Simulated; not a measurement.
# ScRh3Si, PBEsol with spin-orbit coupling: a self-consistent calculation at fixed positions

Program: an electronic-structure code (development build), plane waves with its own PAW datasets. The cell is a known structure type with other elements put in, at an estimated volume. It was generated, and needn't be a real material.

## Input

Lengths are in Å, energies in eV and positions fractional. Keys for the starting density, mixing and convergence are left out.

```yaml
crystal:
  lattice:
    - [4.21643904, 0.0, 0.0]
    - [0.0, 4.21643904, 0.0]
    - [0.0, 0.0, 4.21643904]
  atoms:
    - { symbol: Sc, position: [0.0, 0.0, 0.0] }
    - { symbol: Rh, position: [0.0, 0.5, 0.5], spin: 1, spin_axis: [0.0, 0.0, 1.0] }
    - { symbol: Rh, position: [0.5, 0.0, 0.5], spin: 1, spin_axis: [0.0, 0.0, 1.0] }
    - { symbol: Rh, position: [0.5, 0.5, 0.0], spin: 1, spin_axis: [0.0, 0.0, 1.0] }
    - { symbol: Si, position: [0.5, 0.5, 0.5] }
kpoints:
  mp_grid: { grid: [4, 4, 4], shift: [0.0, 0.0, 0.0] }
magnetization:
  noncollinear: true
  spin_orbit: true
scf:
  occupations: { method: fermi_dirac }
hamiltonian:
  pseudopotentials: { kind: paw_fr }
  xc: pbesol
basis:
  ecutwfc: 420
```

## Result

- Free energy: -21756.2708 eV per cell, -4351.2542 eV per atom (its zero depends on the PAW datasets)
- Energy extrapolated to zero smearing: -21756.2543 eV per cell
- Valence electrons: 66
- k-points at the start of the run: 18
- Spin: spinor wavefunctions, with every site's spin moment under 0.01 μB

Electrons near each atom are the smooth valence density's integral over a sphere (radii in Å: Sc 1.40, Rh 1.40, Si 1.40). The spheres may overlap, only waves up to 11 Å⁻¹ are summed, and the values aren't ionic charges.

| Atom | Electrons |
|---|---|
| Sc 1 | 9.42 |
| Rh 2 | 16.70 |
| Rh 3 | 16.70 |
| Rh 4 | 16.70 |
| Si 5 | 6.22 |

Long-wave Fourier components of the smooth valence density, as its integral over the cell times exp(-iG·r), in electrons:

| h k l | d, Å | Re | Im |
|---|---|---|---|
| 0 0 1 | 4.216 | -7.49 | 0.00 |
| 0 1 0 | 4.216 | -7.49 | 0.00 |
| 1 0 0 | 4.216 | -7.49 | 0.00 |
| 0 1 1 | 2.982 | -3.39 | 0.00 |
| 0 1 -1 | 2.982 | -3.39 | 0.00 |
| 1 0 1 | 2.982 | -3.39 | 0.00 |
| 1 0 -1 | 2.982 | -3.39 | 0.00 |
| 1 1 0 | 2.982 | -3.39 | 0.00 |
| 1 -1 0 | 2.982 | -3.39 | 0.00 |
| 1 1 1 | 2.434 | 30.6 | 0.00 |
| 1 1 -1 | 2.434 | 30.6 | 0.00 |
| 1 -1 1 | 2.434 | 30.6 | 0.00 |
| 1 -1 -1 | 2.434 | 30.6 | 0.00 |
| 0 0 2 | 2.108 | 26.1 | 0.00 |

This state isn't known to be the ground state.
